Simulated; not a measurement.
# NOC2Br, r2SCAN: a self-consistent calculation at fixed positions

Program: an electronic-structure code (development build), plane waves with its own PAW datasets. The system is an isolated atom, molecule or cluster in a periodic box.

## Input

Lengths are in Å, energies in eV and positions fractional. Keys for the starting density, mixing and convergence are left out.

```yaml
crystal:
  lattice:
    - [12.834822, 0.0, 0.0]
    - [0.0, 13.300851, 0.0]
    - [0.0, 0.0, 11.270674]
  atoms:
    - { symbol: "N", position: [0.455397858, 0.653902182, 0.510582987], spin: 1.0 }
    - { symbol: O, position: [0.381400241, 0.631147135, 0.422080552], spin: 1.0 }
    - { symbol: C, position: [0.50899116, 0.554604129, 0.527660097], spin: 0.0 }
    - { symbol: C, position: [0.55362395, 0.476431196, 0.550639973], spin: 0.0 }
    - { symbol: Br, position: [0.618599759, 0.346097818, 0.577919448], spin: 0.0 }
kpoints:
  mp_grid: { grid: [1, 1, 1], shift: [0.0, 0.0, 0.0] }
magnetization:
  spin_polarized: true
scf:
  occupations: { method: fermi_dirac, width: 0.078 }
hamiltonian:
  pseudopotentials: { kind: paw }
  xc: r2scan
basis:
  ecutwfc: 500
```

## Result

- Free energy: -4240.8310 eV per cell, -848.1662 eV per atom (its zero depends on the PAW datasets)
- Energy extrapolated to zero smearing: -4240.8309 eV per cell
- Valence electrons: 26
- k-points at the start of the run: 1
- Spin: collinear, with every site's spin moment under 0.01 μB

Electrons near each atom are the smooth valence density's integral over a sphere (radii in Å: N 1.02, O 0.95, C 1.06, Br 1.40). The spheres may overlap, only waves up to 11 Å⁻¹ are summed, and the values aren't ionic charges.

| Atom | Electrons |
|---|---|
| N 1 | 4.91 |
| O 2 | 5.54 |
| C 3 | 4.48 |
| C 4 | 4.24 |
| Br 5 | 6.04 |

Long-wave Fourier components of the smooth valence density, as the integral over the cell of the density times exp(-iG·r), in electrons:

| h k l | d, Å | Re | Im |
|---|---|---|---|
| 0 1 0 | 13.301 | -18.1 | 3.73 |
| 1 0 0 | 12.835 | -21.4 | 0.51 |
| 0 0 1 | 11.271 | -23.1 | 2.40 |
| 1 1 0 | 9.236 | 22.7 | -4.27 |
| 1 -1 0 | 9.236 | 7.55 | 3.42 |
| 0 1 1 | 8.599 | 20.2 | -5.60 |
| 0 1 -1 | 8.599 | 12.1 | -2.16 |
| 1 0 1 | 8.469 | 15.0 | -2.37 |
| 1 0 -1 | 8.469 | 23.4 | 1.91 |
| 1 1 1 | 7.144 | -20.3 | 6.06 |
| 1 1 -1 | 7.144 | -20.1 | 2.31 |
| 1 -1 1 | 7.144 | -1.63 | -2.28 |
| 1 -1 -1 | 7.144 | -12.6 | -4.96 |
| 0 2 0 | 6.650 | 2.05 | -5.59 |

This state isn't known to be the ground state.
